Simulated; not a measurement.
# BeAs3Co, PBE with spin-orbit coupling: a self-consistent calculation at fixed positions

Program: an electronic-structure code (development build), plane waves with its own PAW datasets. The cell is a known structure type with other elements put in, then strained and with its atoms displaced. It was generated, and needn't be a real material.

## Input

Lengths are in Å, energies in eV and positions fractional. Keys for the starting density, mixing and convergence are left out.

```yaml
crystal:
  lattice:
    - [3.967718, 0.02847, -0.054704]
    - [0.02847, 3.961262, 0.039633]
    - [-0.054704, 0.039633, 3.975109]
  atoms:
    - { symbol: Be, position: [0.990986, 0.910737, 0.962735] }
    - { symbol: As, position: [0.988059, 0.466093, 0.476964] }
    - { symbol: As, position: [0.519264, 0.022145, 0.491623] }
    - { symbol: As, position: [0.539413, 0.52798, 0.026099] }
    - { symbol: Co, position: [0.483592, 0.520036, 0.489672], spin: 3, spin_axis: [-0.01376, 0.00997, 0.99986] }
kpoints:
  mp_grid: { grid: [5, 5, 5], shift: [0.0, 0.5, 0.0] }
magnetization:
  noncollinear: true
  spin_orbit: true
scf:
  occupations: { method: fermi_dirac, width: 0.0219 }
hamiltonian:
  pseudopotentials: { kind: paw_fr }
  xc: pbe
basis:
  ecutwfc: 420
```

## Result

- Free energy: -19778.1741 eV per cell, -3955.6348 eV per atom (its zero depends on the PAW datasets)
- Energy extrapolated to zero smearing: -19778.1716 eV per cell
- Valence electrons: 64
- k-points at the start of the run: 125
- Spin: spinor wavefunctions, with every site's spin moment under 0.01 μB

Electrons near each atom are the smooth valence density's integral over a sphere (radii in Å: Be 1.31, As 1.40, Co 1.39). The spheres may overlap, only waves up to 11 Å⁻¹ are summed, and the values aren't ionic charges.

| Atom | Electrons |
|---|---|
| Be 1 | 1.74 |
| As 2 | 15.11 |
| As 3 | 15.12 |
| As 4 | 15.32 |
| Co 5 | 20.04 |

Long-wave Fourier components of the smooth valence density, as its integral over the cell times exp(-iG·r), in electrons:

| h k l | d, Å | Re | Im |
|---|---|---|---|
| 0 0 1 | 3.973 | -24.9 | -4.91 |
| 1 0 0 | 3.966 | -24.5 | 3.78 |
| 0 1 0 | 3.960 | -24.7 | 0.26 |
| 1 0 -1 | 2.847 | 3.08 | 0.24 |
| 0 1 1 | 2.834 | 2.97 | 7.07 |
| 1 1 0 | 2.823 | 2.91 | -4.24 |
| 1 -1 0 | 2.782 | 2.88 | 3.07 |
| 0 1 -1 | 2.777 | 3.03 | 0.38 |
| 1 0 1 | 2.769 | 3.93 | 3.31 |
| 1 -1 -1 | 2.316 | 13.7 | -3.67 |
| 1 1 -1 | 2.307 | 13.1 | -2.40 |
| 1 1 1 | 2.296 | 11.4 | -3.16 |
| 1 -1 1 | 2.244 | 13.7 | -4.39 |
| 0 0 2 | 1.987 | 30.2 | 1.78 |

This state isn't known to be the ground state.
